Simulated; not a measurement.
# F4Cu2Fe2, r2SCAN: a self-consistent calculation at fixed positions

Program: an electronic-structure code (development build), plane waves with its own PAW datasets. The cell is a known structure type with other elements put in, at an estimated volume. It was generated, and needn't be a real material.

## Input

Lengths are in Å, energies in eV and positions fractional. Keys for the starting density, mixing and convergence are left out.

```yaml
crystal:
  lattice:
    - [3.223204, 0.0, 0.0]
    - [-1.611602, 2.791379, 0.0]
    - [0.0, 0.0, 12.158965]
  atoms:
    - { symbol: F, position: [0.3333, 0.6667, 0.0892] }
    - { symbol: F, position: [0.6666, 0.3333, 0.5892] }
    - { symbol: F, position: [0.3333, 0.6667, 0.4108] }
    - { symbol: F, position: [0.6667, 0.3334, 0.9108] }
    - { symbol: Cu, position: [0.3333, 0.6667, 0.25] }
    - { symbol: Cu, position: [0.6666, 0.3333, 0.75] }
    - { symbol: Fe, position: [0.0, 0.0, 0.0] }
    - { symbol: Fe, position: [0.0, 0.0, 0.5] }
kpoints:
  mp_grid: { grid: [6, 6, 2], shift: [0.0, 0.0, 0.5] }
magnetization:
  spin_polarized: false
scf:
  occupations: { method: fermi_dirac }
  lower_state_search: "off"
hamiltonian:
  pseudopotentials: { kind: paw }
  xc: r2scan
basis:
  ecutwfc: 500
```

## Result

- Free energy: -25466.3149 eV per cell, -3183.2894 eV per atom (its zero depends on the PAW datasets)
- Energy extrapolated to zero smearing: -25466.2368 eV per cell
- Valence electrons: 98
- k-points at the start of the run: 36
- Spin: not polarised

Electrons near each atom are the smooth valence density's integral over a sphere (radii in Å: F 0.96, Cu 1.40, Fe 1.40). The spheres may overlap, only waves up to 11 Å⁻¹ are summed, and the values aren't ionic charges.

| Atom | Electrons |
|---|---|
| F 1 | 6.74 |
| F 2 | 6.74 |
| F 3 | 6.74 |
| F 4 | 6.74 |
| Cu 5 | 18.40 |
| Cu 6 | 18.40 |
| Fe 7 | 15.24 |
| Fe 8 | 15.24 |

Long-wave Fourier components of the smooth valence density, as its integral over the cell times exp(-iG·r), in electrons:

| h k l | d, Å | Re | Im |
|---|---|---|---|
| 0 0 2 | 6.080 | 5.06 | 0.00 |
| 0 0 4 | 3.040 | 38.8 | 0.00 |
| 0 1 0 | 2.791 | -2.54 | 0.00 |
| 1 0 0 | 2.791 | -2.54 | -0.01 |
| 1 -1 0 | 2.791 | -2.55 | -0.01 |
| 0 1 1 | 2.721 | 33.5 | 0.00 |
| 0 1 -1 | 2.721 | -33.5 | 0.00 |
| 1 0 1 | 2.721 | -33.5 | -0.01 |
| 1 0 -1 | 2.721 | 33.5 | 0.01 |
| 1 -1 1 | 2.721 | 33.5 | 0.01 |
| 1 -1 -1 | 2.721 | -33.5 | -0.01 |
| 0 1 2 | 2.537 | 29.8 | 0.00 |
| 0 1 -2 | 2.537 | 29.8 | 0.00 |
| 1 0 2 | 2.537 | 29.8 | 0.01 |

This state isn't known to be the ground state.
